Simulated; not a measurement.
# S2KCo2, a composed functional: a self-consistent calculation at fixed positions

Program: an electronic-structure code (development build), plane waves with its own PAW datasets. The cell is a known structure type with other elements put in, at an estimated volume. It was generated, and needn't be a real material.

## Input

Lengths are in Å, energies in eV and positions fractional. Keys for the starting density, mixing and convergence are left out.

```yaml
crystal:
  lattice:
    - [0.0, 3.79701249, 0.0]
    - [3.79701249, 0.0, 0.0]
    - [1.89850625, 1.89850625, -6.4246721]
  atoms:
    - { symbol: S, position: [0.36, 0.36, 0.28] }
    - { symbol: S, position: [0.64, 0.64, 0.72] }
    - { symbol: K, position: [0.0, 0.0, 0.0] }
    - { symbol: Co, position: [0.75, 0.25, 0.5] }
    - { symbol: Co, position: [0.25, 0.75, 0.5] }
kpoints:
  mp_grid: { grid: [5, 5, 3], shift: [0.0, 0.0, 0.0] }
magnetization:
  spin_polarized: false
scf:
  occupations: { method: fermi_dirac }
  lower_state_search: "off"
hamiltonian:
  pseudopotentials: { kind: paw }
  xc: { exchange: r2scan, correlation: pbe }
basis:
  ecutwfc: 500
```

## Result

- Free energy: -13618.4707 eV per cell, -2723.6941 eV per atom (its zero depends on the PAW datasets)
- Energy extrapolated to zero smearing: -13618.3648 eV per cell
- Valence electrons: 55
- k-points at the start of the run: 24
- Spin: not polarised

Electrons near each atom are the smooth valence density's integral over a sphere (radii in Å: S 1.32, K 1.40, Co 1.39). The spheres may overlap, only waves up to 11 Å⁻¹ are summed, and the values aren't ionic charges.

| Atom | Electrons |
|---|---|
| S 1 | 5.43 |
| S 2 | 5.43 |
| K 3 | 7.90 |
| Co 4 | 16.68 |
| Co 5 | 16.68 |

Long-wave Fourier components of the smooth valence density, as its integral over the cell times exp(-iG·r), in electrons:

| h k l | d, Å | Re | Im |
|---|---|---|---|
| 0 0 1 | 6.425 | -25.8 | 0.00 |
| 0 1 0 | 3.641 | 1.46 | 0.00 |
| 0 1 1 | 3.641 | 1.46 | 0.00 |
| 1 0 0 | 3.641 | 1.46 | 0.00 |
| 1 0 1 | 3.641 | 1.46 | 0.00 |
| 0 0 2 | 3.212 | 25.9 | 0.00 |
| 0 1 2 | 2.841 | 8.85 | 0.00 |
| 0 1 -1 | 2.841 | 8.85 | 0.00 |
| 1 0 2 | 2.841 | 8.85 | 0.00 |
| 1 0 -1 | 2.841 | 8.85 | 0.00 |
| 1 1 1 | 2.685 | -15.0 | 0.00 |
| 1 -1 0 | 2.685 | -15.0 | 0.00 |
| 1 1 2 | 2.477 | 26.1 | 0.00 |
| 1 1 0 | 2.477 | 26.1 | 0.00 |

This state isn't known to be the ground state.
